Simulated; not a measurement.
# Rb4F3P, r2SCAN: a self-consistent calculation at fixed positions

Program: an electronic-structure code (development build), plane waves with its own PAW datasets. The cell is a crystal's, with a point defect. It was generated, and needn't be a real material.

## Input

Lengths are in Å, energies in eV and positions fractional. Keys for the starting density, mixing and convergence are left out.

```yaml
crystal:
  lattice:
    - [-2.907066, 0.008044, 2.889153]
    - [2.895987, -5.778662, 2.861985]
    - [2.871537, 5.770301, 2.869711]
  atoms:
    - { symbol: Rb, position: [0.941105, 0.96152, 0.979259] }
    - { symbol: Rb, position: [0.004957, 0.438124, 0.513063] }
    - { symbol: Rb, position: [0.412172, 0.000568, 0.481341] }
    - { symbol: Rb, position: [0.495603, 0.518384, 0.003339] }
    - { symbol: F, position: [0.984118, 0.256673, 0.757456] }
    - { symbol: F, position: [0.957639, 0.802272, 0.359847] }
    - { symbol: P, position: [0.539526, 0.239398, 0.237368] }
    - { symbol: F, position: [0.479875, 0.756218, 0.775986] }
kpoints:
  mp_grid: { grid: [5, 3, 3], shift: [0.0, 0.5, 0.5] }
magnetization:
  spin_polarized: false
scf:
  occupations: { method: methfessel_paxton, width: 0.0797 }
  lower_state_search: "off"
hamiltonian:
  pseudopotentials: { kind: paw }
  xc: r2scan
basis:
  ecutwfc: 500
```

## Result

- Free energy: -16303.9594 eV per cell, -2037.9949 eV per atom (its zero depends on the PAW datasets)
- Energy extrapolated to zero smearing: -16303.9577 eV per cell
- Valence electrons: 62
- k-points at the start of the run: 23
- Spin: not polarised

Electrons near each atom are the smooth valence density's integral over a sphere (radii in Å: Rb 1.40, F 0.96, P 1.39). The spheres may overlap, only waves up to 11 Å⁻¹ are summed, and the values aren't ionic charges.

| Atom | Electrons |
|---|---|
| Rb 1 | 7.54 |
| Rb 2 | 7.56 |
| Rb 3 | 7.58 |
| Rb 4 | 7.49 |
| F 5 | 6.71 |
| F 6 | 6.72 |
| P 7 | 4.27 |
| F 8 | 6.71 |

Long-wave Fourier components of the smooth valence density, as its integral over the cell times exp(-iG·r), in electrons:

| h k l | d, Å | Re | Im |
|---|---|---|---|
| 0 1 0 | 6.655 | 2.94 | 2.11 |
| 0 0 1 | 6.642 | -2.69 | 4.71 |
| 0 1 -1 | 5.774 | -3.20 | 3.73 |
| 1 0 0 | 4.098 | 3.74 | 0.97 |
| 0 1 1 | 4.066 | -0.12 | -1.26 |
| 1 -1 0 | 3.501 | 1.88 | 5.40 |
| 1 0 -1 | 3.492 | -7.13 | 3.78 |
| 1 0 1 | 3.483 | -4.19 | 2.78 |
| 0 2 -1 | 3.482 | 1.35 | 1.29 |
| 1 1 0 | 3.478 | 1.77 | -5.62 |
| 0 1 -2 | 3.477 | 7.52 | -3.86 |
| 1 -1 1 | 3.348 | -2.64 | 2.99 |
| 1 1 -1 | 3.336 | -0.96 | 0.79 |
| 0 2 0 | 3.327 | -1.74 | 8.64 |

This state isn't known to be the ground state.
